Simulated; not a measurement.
# Nd2Sb4Cu2, PBEsol: a self-consistent calculation at fixed positions

Program: an electronic-structure code (development build), plane waves with its own PAW datasets. The cell is strained, with displaced atoms. It was generated, and needn't be a real material.

## Input

Lengths are in Å, energies in eV and positions fractional. Keys for the starting density, mixing and convergence are left out.

```yaml
crystal:
  lattice:
    - [4.239047, -0.010571, -0.008924]
    - [-0.010571, 4.243551, -0.030209]
    - [-0.020945, -0.0709, 9.842467]
  atoms:
    - { symbol: Nd, position: [0.241785, 0.268462, 0.258452] }
    - { symbol: Nd, position: [0.765143, 0.730359, 0.758832] }
    - { symbol: Sb, position: [0.30354, 0.252556, 0.645822] }
    - { symbol: Sb, position: [0.767594, 0.784125, 0.343368] }
    - { symbol: Sb, position: [0.771308, 0.212973, 0.492288] }
    - { symbol: Sb, position: [0.293597, 0.77923, 0.499307] }
    - { symbol: Cu, position: [0.740872, 0.245996, 0.997763] }
    - { symbol: Cu, position: [0.203845, 0.707948, 0.003715] }
kpoints:
  mp_grid: { grid: [4, 4, 2], shift: [0.0, 0.5, 0.5] }
magnetization:
  spin_polarized: false
scf:
  occupations: { method: fermi_dirac }
  lower_state_search: "off"
hamiltonian:
  pseudopotentials: { kind: paw }
  xc: pbesol
basis:
  ecutwfc: 420
```

## Result

- Free energy: -53269.0369 eV per cell, -6658.6296 eV per atom (its zero depends on the PAW datasets)
- Energy extrapolated to zero smearing: -53268.4417 eV per cell
- Valence electrons: 126
- k-points at the start of the run: 16
- Spin: not polarised

Electrons near each atom are the smooth valence density's integral over a sphere (radii in Å: Nd 1.40, Sb 1.40, Cu 1.40). The spheres may overlap, only waves up to 11 Å⁻¹ are summed, and the values aren't ionic charges.

| Atom | Electrons |
|---|---|
| Nd 1 | 11.70 |
| Nd 2 | 11.63 |
| Sb 3 | 13.69 |
| Sb 4 | 13.77 |
| Sb 5 | 13.92 |
| Sb 6 | 13.84 |
| Cu 7 | 18.15 |
| Cu 8 | 18.16 |

Long-wave Fourier components of the smooth valence density, as its integral over the cell times exp(-iG·r), in electrons:

| h k l | d, Å | Re | Im |
|---|---|---|---|
| 0 0 1 | 9.842 | -7.61 | -1.49 |
| 0 0 2 | 4.921 | 30.0 | 2.67 |
| 0 1 0 | 4.243 | 0.75 | -0.74 |
| 1 0 0 | 4.239 | 1.12 | 1.49 |
| 0 1 -1 | 3.917 | -9.63 | 3.14 |
| 1 0 -1 | 3.899 | 7.06 | 5.20 |
| 1 0 1 | 3.887 | 6.25 | -2.06 |
| 0 1 1 | 3.876 | -9.05 | -1.16 |
| 0 0 3 | 3.280 | 29.7 | -0.05 |
| 0 1 -2 | 3.236 | 16.7 | -3.76 |
| 1 0 -2 | 3.219 | 20.4 | -4.45 |
| 1 0 2 | 3.205 | -17.2 | 3.47 |
| 0 1 2 | 3.191 | -14.1 | 0.70 |
| 1 -1 0 | 3.006 | -16.1 | 0.98 |

This state isn't known to be the ground state.
